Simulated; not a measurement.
# PbS4CSe, PBE: a self-consistent calculation at fixed positions

Program: an electronic-structure code (development build), plane waves with its own PAW datasets. The cell is a crystal's, with a point defect. It was generated, and needn't be a real material.

## Input

Lengths are in Å, energies in eV and positions fractional. Keys for the starting density, mixing and convergence are left out.

```yaml
crystal:
  lattice:
    - [-0.002167, -0.00219, 4.586785]
    - [6.092692, -6.224897, 2.293423]
    - [5.709279, 5.839319, -2.299168]
  atoms:
    - { symbol: Pb, position: [0.978306, 0.981762, 0.006422] }
    - { symbol: S, position: [0.421376, 0.017382, 0.261293] }
    - { symbol: S, position: [0.553608, 0.268066, 0.986215] }
    - { symbol: S, position: [0.133341, 0.972599, 0.709979] }
    - { symbol: S, position: [0.861014, 0.727659, 0.008458] }
    - { symbol: C, position: [0.750851, 0.495535, 0.491226] }
    - { symbol: Se, position: [0.103065, 0.45382, 0.26647] }
kpoints:
  mp_grid: { grid: [4, 2, 3], shift: [0.0, 0.5, 0.5] }
magnetization:
  spin_polarized: false
scf:
  occupations: { method: fermi_dirac }
hamiltonian:
  pseudopotentials: { kind: paw }
  xc: pbe
total_charge: -2
basis:
  ecutwfc: 420
```

## Result

- Free energy: -21221.7284 eV per cell, -3031.6755 eV per atom (its zero depends on the PAW datasets)
- Energy extrapolated to zero smearing: -21221.5093 eV per cell
- Valence electrons: 60
- k-points at the start of the run: 12
- Spin: not polarised

Electrons near each atom are the smooth valence density's integral over a sphere (radii in Å: Pb 1.40, S 1.32, C 1.06, Se 1.40). The spheres may overlap, only waves up to 11 Å⁻¹ are summed, and the values aren't ionic charges.

| Atom | Electrons |
|---|---|
| Pb 1 | 11.97 |
| S 2 | 5.07 |
| S 3 | 4.99 |
| S 4 | 5.01 |
| S 5 | 5.11 |
| C 6 | 2.91 |
| Se 7 | 14.52 |

Long-wave Fourier components of the smooth valence density, as its integral over the cell times exp(-iG·r), in electrons:

| h k l | d, Å | Re | Im |
|---|---|---|---|
| 0 1 0 | 8.708 | 3.95 | -2.67 |
| 0 0 1 | 8.163 | 16.4 | -15.6 |
| 0 1 -1 | 6.021 | 18.1 | -11.5 |
| 0 1 1 | 5.892 | 8.67 | 14.8 |
| 0 2 0 | 4.354 | 23.2 | 9.80 |
| 1 1 -1 | 4.288 | 3.39 | -7.49 |
| 1 0 0 | 4.285 | 18.0 | -4.07 |
| 1 0 -1 | 4.276 | 13.5 | 9.45 |
| 1 1 0 | 4.273 | -4.78 | 5.75 |
| 0 0 2 | 4.082 | 0.18 | 1.14 |
| 0 2 -1 | 3.877 | -7.87 | 12.0 |
| 0 2 1 | 3.808 | 1.68 | -10.3 |
| 0 1 -2 | 3.727 | 8.08 | 8.92 |
| 0 1 2 | 3.665 | 12.3 | -0.42 |

This state isn't known to be the ground state.
